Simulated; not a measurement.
# NiFe, a composed functional: a self-consistent calculation at fixed positions

Program: an electronic-structure code (development build), plane waves with its own PAW datasets. The cell is a known structure type with other elements put in, at an estimated volume. It was generated, and needn't be a real material.

## Input

Lengths are in Å, energies in eV and positions fractional. Keys for the starting density, mixing and convergence are left out.

```yaml
crystal:
  lattice:
    - [2.838952, 0.0, 0.0]
    - [0.0, 2.838952, 0.0]
    - [0.0, 0.0, 2.838952]
  atoms:
    - { symbol: Ni, position: [0.0, 0.0, 0.0] }
    - { symbol: Fe, position: [0.5, 0.5, 0.5] }
kpoints:
  mp_grid: { grid: [6, 6, 6], shift: [0.0, 0.0, 0.0] }
magnetization:
  spin_polarized: false
scf:
  occupations: { method: fermi_dirac }
  lower_state_search: "off"
hamiltonian:
  pseudopotentials: { kind: paw }
  xc:
    exchange: { pbe: { weight: 1.0, kappa: 1.143, mu: 0.1809 } }
    correlation: pbe
basis:
  ecutwfc: 420
```

## Result

- Free energy: -10293.7735 eV per cell, -5146.8868 eV per atom (its zero depends on the PAW datasets)
- Energy extrapolated to zero smearing: -10293.6975 eV per cell
- Valence electrons: 34
- k-points at the start of the run: 20
- Spin: not polarised

Electrons near each atom are the smooth valence density's integral over a sphere (radii in Å: Ni 1.38, Fe 1.40). The spheres may overlap, only waves up to 11 Å⁻¹ are summed, and the values aren't ionic charges.

| Atom | Electrons |
|---|---|
| Ni 1 | 17.84 |
| Fe 2 | 15.87 |

Long-wave Fourier components of the smooth valence density, as the integral over the cell of the density times exp(-iG·r), in electrons:

| h k l | d, Å | Re | Im |
|---|---|---|---|
| 0 0 1 | 2.839 | 2.17 | 0.00 |
| 0 1 0 | 2.839 | 2.17 | 0.00 |
| 1 0 0 | 2.839 | 2.17 | 0.00 |
| 0 1 1 | 2.007 | 18.8 | 0.00 |
| 0 1 -1 | 2.007 | 18.8 | 0.00 |
| 1 0 1 | 2.007 | 18.8 | 0.00 |
| 1 0 -1 | 2.007 | 18.8 | 0.00 |
| 1 1 0 | 2.007 | 18.8 | 0.00 |
| 1 -1 0 | 2.007 | 18.8 | 0.00 |
| 1 1 1 | 1.639 | 1.94 | 0.00 |
| 1 1 -1 | 1.639 | 1.94 | 0.00 |
| 1 -1 1 | 1.639 | 1.94 | 0.00 |
| 1 -1 -1 | 1.639 | 1.94 | 0.00 |
| 0 0 2 | 1.419 | 12.7 | 0.00 |

This state isn't known to be the ground state. Spin polarisation was switched off, and a magnetic state may lie much lower.
